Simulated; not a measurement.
# Pr2Sm4, PBE: a self-consistent calculation at fixed positions

Program: an electronic-structure code (development build), plane waves with its own PAW datasets. The cell is a known structure type with other elements put in, at an estimated volume. It was generated, and needn't be a real material.

## Input

Lengths are in Å, energies in eV and positions fractional. Keys for the starting density, mixing and convergence are left out.

```yaml
crystal:
  lattice:
    - [5.51252995, 0.0, 0.0]
    - [-2.75626498, 4.77399255, 0.0]
    - [0.0, 0.0, 6.86206248]
  atoms:
    - { symbol: Pr, position: [0.3333, 0.6667, 0.25] }
    - { symbol: Pr, position: [0.6666, 0.3333, 0.75] }
    - { symbol: Sm, position: [0.3333, 0.6667, 0.75] }
    - { symbol: Sm, position: [0.6666, 0.3333, 0.25] }
    - { symbol: Sm, position: [0.0, 0.0, 0.0] }
    - { symbol: Sm, position: [0.0, 0.0, 0.5] }
kpoints:
  mp_grid: { grid: [4, 4, 3], shift: [0.0, 0.0, 0.5] }
magnetization:
  spin_polarized: true
scf:
  occupations: { method: fermi_dirac, width: 0.0282 }
hamiltonian:
  pseudopotentials: { kind: paw }
  xc: pbe
basis:
  ecutwfc: 420
```

## Result

- Free energy: -46845.9101 eV per cell, -7807.6517 eV per atom (its zero depends on the PAW datasets)
- Energy extrapolated to zero smearing: -46845.8509 eV per cell
- Valence electrons: 90
- k-points at the start of the run: 26 (the crystal's symmetry wasn't imposed)
- Spin: collinear
- Total spin moment of the cell: about 0.0 μB

Electrons near each atom are the smooth valence density's integral over a sphere (radii in Å: Pr 1.40, Sm 1.40). The spheres may overlap, only waves up to 11 Å⁻¹ are summed, and the values aren't ionic charges. The spin moments are the program's own, from other spheres that don't overlap.

| Atom | Electrons | Spin moment, μB |
|---|---|---|
| Pr 1 | 10.60 | -2.37 |
| Pr 2 | 10.60 | 2.37 |
| Sm 3 | 13.92 | 5.84 |
| Sm 4 | 13.92 | -5.84 |
| Sm 5 | 13.85 | 5.75 |
| Sm 6 | 13.85 | -5.75 |

Long-wave Fourier components of the smooth valence density, as its integral over the cell times exp(-iG·r), in electrons:

| h k l | d, Å | Re | Im |
|---|---|---|---|
| 0 1 0 | 4.774 | 3.12 | 0.00 |
| 1 -1 0 | 4.774 | 3.11 | -0.01 |
| 1 0 0 | 4.774 | 3.11 | -0.01 |
| 0 1 1 | 3.919 | -5.49 | -0.01 |
| 0 1 -1 | 3.919 | 5.49 | -0.01 |
| 1 -1 1 | 3.919 | -5.48 | -0.01 |
| 1 -1 -1 | 3.919 | 5.49 | -0.01 |
| 1 0 1 | 3.919 | 5.48 | 0.01 |
| 1 0 -1 | 3.919 | -5.49 | 0.01 |
| 0 0 2 | 3.431 | -13.3 | 0.01 |
| 0 1 2 | 2.786 | 29.3 | -0.02 |
| 0 1 -2 | 2.786 | 29.3 | 0.02 |
| 1 -1 2 | 2.786 | 29.3 | -0.01 |
| 1 -1 -2 | 2.786 | 29.3 | 0.02 |

A later search on this cell and these settings reached a state 6.2 meV per atom lower, so the state above isn't the ground state. An open f shell has many self-consistent states, and a run often ends in a higher one.
